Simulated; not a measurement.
# OSeC3BPH4, PBE: a self-consistent calculation at fixed positions

Program: an electronic-structure code (development build), plane waves with its own PAW datasets. The system is an isolated atom, molecule or cluster in a periodic box.

## Input

Lengths are in Å, energies in eV and positions fractional. Keys for the starting density, mixing and convergence are left out.

```yaml
crystal:
  lattice:
    - [11.69541, 0.0, 0.0]
    - [0.0, 18.216875, 0.0]
    - [0.0, 0.0, 14.598758]
  atoms:
    - { symbol: O, position: [0.528495065, 0.727074995, 0.388178821] }
    - { symbol: Se, position: [0.456544381, 0.649945647, 0.340565997] }
    - { symbol: C, position: [0.470595074, 0.584698626, 0.440647381] }
    - { symbol: C, position: [0.476821924, 0.540922349, 0.501386763] }
    - { symbol: B, position: [0.498773859, 0.492394379, 0.591412613] }
    - { symbol: P, position: [0.425110413, 0.391434299, 0.609092859] }
    - { symbol: C, position: [0.500230023, 0.329600683, 0.556834187] }
    - { symbol: H, position: [0.521405139, 0.717051811, 0.461747712] }
    - { symbol: H, position: [0.554029176, 0.512687142, 0.659434003] }
    - { symbol: H, position: [0.574889587, 0.336044246, 0.533303238] }
    - { symbol: H, position: [0.453389646, 0.272925005, 0.565727603] }
kpoints:
  mp_grid: { grid: [1, 1, 1], shift: [0.0, 0.0, 0.0] }
magnetization:
  spin_polarized: false
scf:
  occupations: { method: cold, width: 0.1765 }
  lower_state_search: "off"
hamiltonian:
  pseudopotentials: { kind: paw }
  xc: pbe
basis:
  ecutwfc: 420
```

## Result

- Free energy: -7757.5524 eV per cell, -705.2320 eV per atom (its zero depends on the PAW datasets)
- Energy extrapolated to zero smearing: -7757.5524 eV per cell
- Valence electrons: 46
- k-points at the start of the run: 1
- Spin: not polarised

Electrons near each atom are the smooth valence density's integral over a sphere (radii in Å: O 0.95, Se 1.40, C 1.06, B 1.15, P 1.39, H 0.66). The spheres may overlap, only waves up to 11 Å⁻¹ are summed, and the values aren't ionic charges.

| Atom | Electrons |
|---|---|
| O 1 | 5.74 |
| Se 2 | 15.45 |
| C 3 | 4.42 |
| C 4 | 4.45 |
| B 5 | 3.01 |
| P 6 | 5.04 |
| C 7 | 4.44 |
| H 8 | 0.78 |
| H 9 | 0.74 |
| H 10 | 1.07 |
| H 11 | 0.76 |

Long-wave Fourier components of the smooth valence density, as its integral over the cell times exp(-iG·r), in electrons:

| h k l | d, Å | Re | Im |
|---|---|---|---|
| 0 1 0 | 18.217 | -27.8 | 14.2 |
| 0 0 1 | 14.599 | -33.6 | -11.3 |
| 1 0 0 | 11.695 | -42.7 | -5.92 |
| 0 1 1 | 11.392 | 39.5 | -3.74 |
| 0 1 -1 | 11.392 | 1.74 | -11.6 |
| 1 1 0 | 9.842 | 27.1 | -9.17 |
| 1 -1 0 | 9.842 | 24.3 | 18.2 |
| 1 0 1 | 9.128 | 29.4 | 14.7 |
| 1 0 -1 | 9.128 | 33.2 | -7.16 |
| 0 2 0 | 9.108 | -4.73 | -12.7 |
| 1 1 1 | 8.161 | -35.7 | -2.52 |
| 1 1 -1 | 8.161 | -3.38 | 11.4 |
| 1 -1 1 | 8.161 | 0.25 | -11.6 |
| 1 -1 -1 | 8.161 | -37.6 | -9.67 |

This state isn't known to be the ground state.
